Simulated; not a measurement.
# Ho2B4C4, a composed functional: a self-consistent calculation at fixed positions

Program: an electronic-structure code (development build), plane waves with its own PAW datasets. The cell is strained, with displaced atoms. It was generated, and needn't be a real material.

## Input

Lengths are in Å, energies in eV and positions fractional. Keys for the starting density, mixing and convergence are left out.

```yaml
crystal:
  lattice:
    - [5.326146, 0.008094, 0.023715]
    - [0.008094, 5.289987, -0.008973]
    - [0.0157, -0.00594, 3.477681]
  atoms:
    - { symbol: Ho, position: [0.999947, 0.995046, 0.997838] }
    - { symbol: Ho, position: [0.499856, 0.495037, 0.008028] }
    - { symbol: B, position: [0.368504, 0.86349, 0.484902] }
    - { symbol: B, position: [0.138602, 0.359654, 0.502501] }
    - { symbol: B, position: [0.641261, 0.130311, 0.509047] }
    - { symbol: B, position: [0.862084, 0.633854, 0.505715] }
    - { symbol: C, position: [0.16015, 0.66043, 0.506168] }
    - { symbol: C, position: [0.339036, 0.164195, 0.487445] }
    - { symbol: C, position: [0.837878, 0.33956, 0.498404] }
    - { symbol: C, position: [0.664116, 0.841039, 0.496811] }
kpoints:
  mp_grid: { grid: [4, 4, 5], shift: [0.5, 0.5, 0.0] }
magnetization:
  spin_polarized: false
scf:
  occupations: { method: fermi_dirac }
  lower_state_search: "off"
hamiltonian:
  pseudopotentials: { kind: paw }
  xc:
    exchange: { pbe: { weight: 1.0, kappa: 0.677, mu: 0.1972 } }
    correlation: pbesol
basis:
  ecutwfc: 420
```

## Result

- Free energy: -24224.0020 eV per cell, -2422.4002 eV per atom (its zero depends on the PAW datasets)
- Energy extrapolated to zero smearing: -24223.3726 eV per cell
- Valence electrons: 70
- k-points at the start of the run: 40
- Spin: not polarised

Electrons near each atom are the smooth valence density's integral over a sphere (radii in Å: Ho 1.40, B 1.15, C 1.06). The spheres may overlap, only waves up to 11 Å⁻¹ are summed, and the values aren't ionic charges.

| Atom | Electrons |
|---|---|
| Ho 1 | 19.14 |
| Ho 2 | 19.14 |
| B 3 | 3.83 |
| B 4 | 3.91 |
| B 5 | 3.92 |
| B 6 | 3.92 |
| C 7 | 4.32 |
| C 8 | 4.36 |
| C 9 | 4.36 |
| C 10 | 4.42 |

Long-wave Fourier components of the smooth valence density, as its integral over the cell times exp(-iG·r), in electrons:

| h k l | d, Å | Re | Im |
|---|---|---|---|
| 1 0 0 | 5.326 | 0.02 | 0.13 |
| 0 1 0 | 5.290 | 0.04 | -0.06 |
| 1 1 0 | 3.759 | 24.6 | 1.10 |
| 1 -1 0 | 3.748 | 24.8 | -0.80 |
| 0 0 1 | 3.478 | 12.0 | -0.73 |
| 1 0 1 | 2.924 | -0.20 | 0.99 |
| 0 1 -1 | 2.910 | 0.12 | -0.57 |
| 0 1 1 | 2.901 | -0.11 | 0.67 |
| 1 0 -1 | 2.900 | 0.19 | -1.22 |
| 2 0 0 | 2.663 | 20.2 | 0.06 |
| 0 2 0 | 2.645 | 20.2 | 1.59 |
| 1 -1 1 | 2.560 | 28.0 | -1.38 |
| 1 1 1 | 2.558 | 28.0 | 0.41 |
| 1 1 -1 | 2.548 | 28.3 | 0.95 |

This state isn't known to be the ground state.
